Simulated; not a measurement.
# NaO2Rh, LDA: a self-consistent calculation at fixed positions

Program: an electronic-structure code (development build), plane waves with its own PAW datasets. The cell is strained, with displaced atoms. It was generated, and needn't be a real material.

## Input

Lengths are in Å, energies in eV and positions fractional. Keys for the starting density, mixing and convergence are left out.

```yaml
crystal:
  lattice:
    - [3.107231, -0.004767, -0.007106]
    - [-1.557744, 2.690093, 0.012316]
    - [-0.009123, -1.774894, 5.16424]
  atoms:
    - { symbol: Na, position: [0.002235, 0.025996, 0.014503] }
    - { symbol: O, position: [0.23979, 0.47913, 0.7094] }
    - { symbol: O, position: [0.779347, 0.547222, 0.297948] }
    - { symbol: Rh, position: [0.498955, 0.010918, 0.493648] }
kpoints:
  mp_grid: { grid: [7, 7, 4], shift: [0.0, 0.5, 0.0] }
magnetization:
  spin_polarized: false
scf:
  occupations: { method: fermi_dirac, width: 0.0936 }
  lower_state_search: "off"
hamiltonian:
  pseudopotentials: { kind: paw }
  xc: lda
basis:
  ecutwfc: 420
```

## Result

- Free energy: -8855.4218 eV per cell, -2213.8554 eV per atom (its zero depends on the PAW datasets)
- Energy extrapolated to zero smearing: -8855.4216 eV per cell
- Valence electrons: 38
- k-points at the start of the run: 99
- Spin: not polarised

Electrons near each atom are the smooth valence density's integral over a sphere (radii in Å: Na 1.40, O 0.95, Rh 1.40). The spheres may overlap, only waves up to 11 Å⁻¹ are summed, and the values aren't ionic charges.

| Atom | Electrons |
|---|---|
| Na 1 | 8.56 |
| O 2 | 5.60 |
| O 3 | 5.66 |
| Rh 4 | 16.57 |

Long-wave Fourier components of the smooth valence density, as the integral over the cell of the density times exp(-iG·r), in electrons:

| h k l | d, Å | Re | Im |
|---|---|---|---|
| 0 0 1 | 5.170 | -9.35 | -1.21 |
| 1 -1 0 | 2.657 | -2.55 | 0.25 |
| 1 0 0 | 2.647 | -2.21 | -0.20 |
| 0 1 -1 | 2.645 | -2.66 | 0.54 |
| 0 0 2 | 2.585 | 8.54 | -0.08 |
| 0 1 0 | 2.545 | 7.58 | -1.00 |
| 1 0 -1 | 2.539 | 7.54 | 0.46 |
| 1 -1 1 | 2.539 | 7.53 | 1.42 |
| 1 -1 -1 | 2.220 | 19.6 | 1.91 |
| 1 0 1 | 2.208 | 19.5 | -0.75 |
| 0 1 -2 | 2.202 | 19.6 | -1.27 |
| 0 1 1 | 2.038 | 1.12 | -1.45 |
| 1 0 -2 | 2.031 | 0.92 | 1.37 |
| 1 -1 2 | 2.027 | 1.26 | -1.29 |

This state isn't known to be the ground state.
